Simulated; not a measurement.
# Li9Br9, LDA: a self-consistent calculation at fixed positions

Program: an electronic-structure code (development build), plane waves with its own PAW datasets. The cell is a slab in vacuum. It was generated, and needn't be a real material.

## Input

Lengths are in Å, energies in eV and positions fractional. Keys for the starting density, mixing and convergence are left out.

```yaml
crystal:
  lattice:
    - [3.848322, 0.0, 0.0]
    - [-1.935862, 3.339126, 0.0]
    - [0.0, 0.0, 44.86309112]
  atoms:
    - { symbol: Li, position: [0.261388, 0.759485, 0.23746598] }
    - { symbol: Li, position: [0.593495, 0.427434, 0.30779749] }
    - { symbol: Li, position: [0.984745, 0.087864, 0.3754059] }
    - { symbol: Li, position: [0.305188, 0.756406, 0.44700441] }
    - { symbol: Li, position: [0.65756, 0.401736, 0.5176709] }
    - { symbol: Li, position: [0.027175, 0.115112, 0.58884077] }
    - { symbol: Li, position: [0.351666, 0.762983, 0.65660407] }
    - { symbol: Li, position: [0.715441, 0.415819, 0.72654386] }
    - { symbol: Li, position: [0.053145, 0.125932, 0.79722206] }
    - { symbol: Br, position: [0.590186, 0.439475, 0.20277794] }
    - { symbol: Br, position: [0.948106, 0.09046, 0.27386406] }
    - { symbol: Br, position: [0.297938, 0.780269, 0.34204429] }
    - { symbol: Br, position: [0.626786, 0.416356, 0.41299174] }
    - { symbol: Br, position: [0.985616, 0.089589, 0.48418322] }
    - { symbol: Br, position: [0.362313, 0.770242, 0.55423018] }
    - { symbol: Br, position: [0.705659, 0.437127, 0.6229552] }
    - { symbol: Br, position: [0.028495, 0.094419, 0.69361809] }
    - { symbol: Br, position: [0.39095, 0.758356, 0.76269431] }
kpoints:
  mp_grid: { grid: [5, 5, 1], shift: [0.0, 0.0, 0.0] }
magnetization:
  spin_polarized: false
scf:
  occupations: { method: fermi_dirac }
hamiltonian:
  pseudopotentials: { kind: paw }
  xc: lda
basis:
  ecutwfc: 420
```

## Result

- Free energy: -26085.2357 eV per cell, -1449.1798 eV per atom (its zero depends on the PAW datasets)
- Energy extrapolated to zero smearing: -26085.1911 eV per cell
- Valence electrons: 90
- k-points at the start of the run: 13
- Spin: not polarised

Electrons near each atom are the smooth valence density's integral over a sphere (radii in Å: Li 1.40, Br 1.40). The spheres may overlap, only waves up to 11 Å⁻¹ are summed, and the values aren't ionic charges.

| Atom | Electrons |
|---|---|
| Li 1 | 2.57 |
| Li 2 | 2.63 |
| Li 3 | 2.59 |
| Li 4 | 2.57 |
| Li 5 | 2.60 |
| Li 6 | 2.62 |
| Li 7 | 2.58 |
| Li 8 | 2.62 |
| Li 9 | 2.41 |
| Br 10 | 5.92 |
| Br 11 | 6.11 |
| Br 12 | 6.13 |
| Br 13 | 6.11 |
| Br 14 | 6.12 |
| Br 15 | 6.12 |
| Br 16 | 6.13 |
| Br 17 | 6.12 |
| Br 18 | 6.11 |

Long-wave Fourier components of the smooth valence density, as its integral over the cell times exp(-iG·r), in electrons:

| h k l | d, Å | Re | Im |
|---|---|---|---|
| 0 0 1 | 44.863 | -41.6 | -1.73 |
| 0 0 2 | 22.431 | -16.7 | -1.66 |
| 0 0 3 | 14.954 | 5.47 | 1.00 |
| 0 0 4 | 11.216 | 10.8 | 1.56 |
| 0 0 5 | 8.973 | 3.64 | 1.43 |
| 0 0 6 | 7.477 | -4.37 | -1.19 |
| 0 0 7 | 6.409 | -5.46 | -2.97 |
| 0 0 8 | 5.608 | -0.78 | 0.13 |
| 0 0 9 | 4.985 | 3.46 | 2.47 |
| 0 0 10 | 4.486 | 3.89 | 1.73 |
| 0 0 11 | 4.079 | -1.25 | -0.32 |
| 0 0 12 | 3.739 | -3.10 | -3.86 |
| 0 0 13 | 3.451 | -2.45 | -3.51 |
| 1 -1 0 | 3.339 | 1.65 | 0.69 |

This state isn't known to be the ground state.
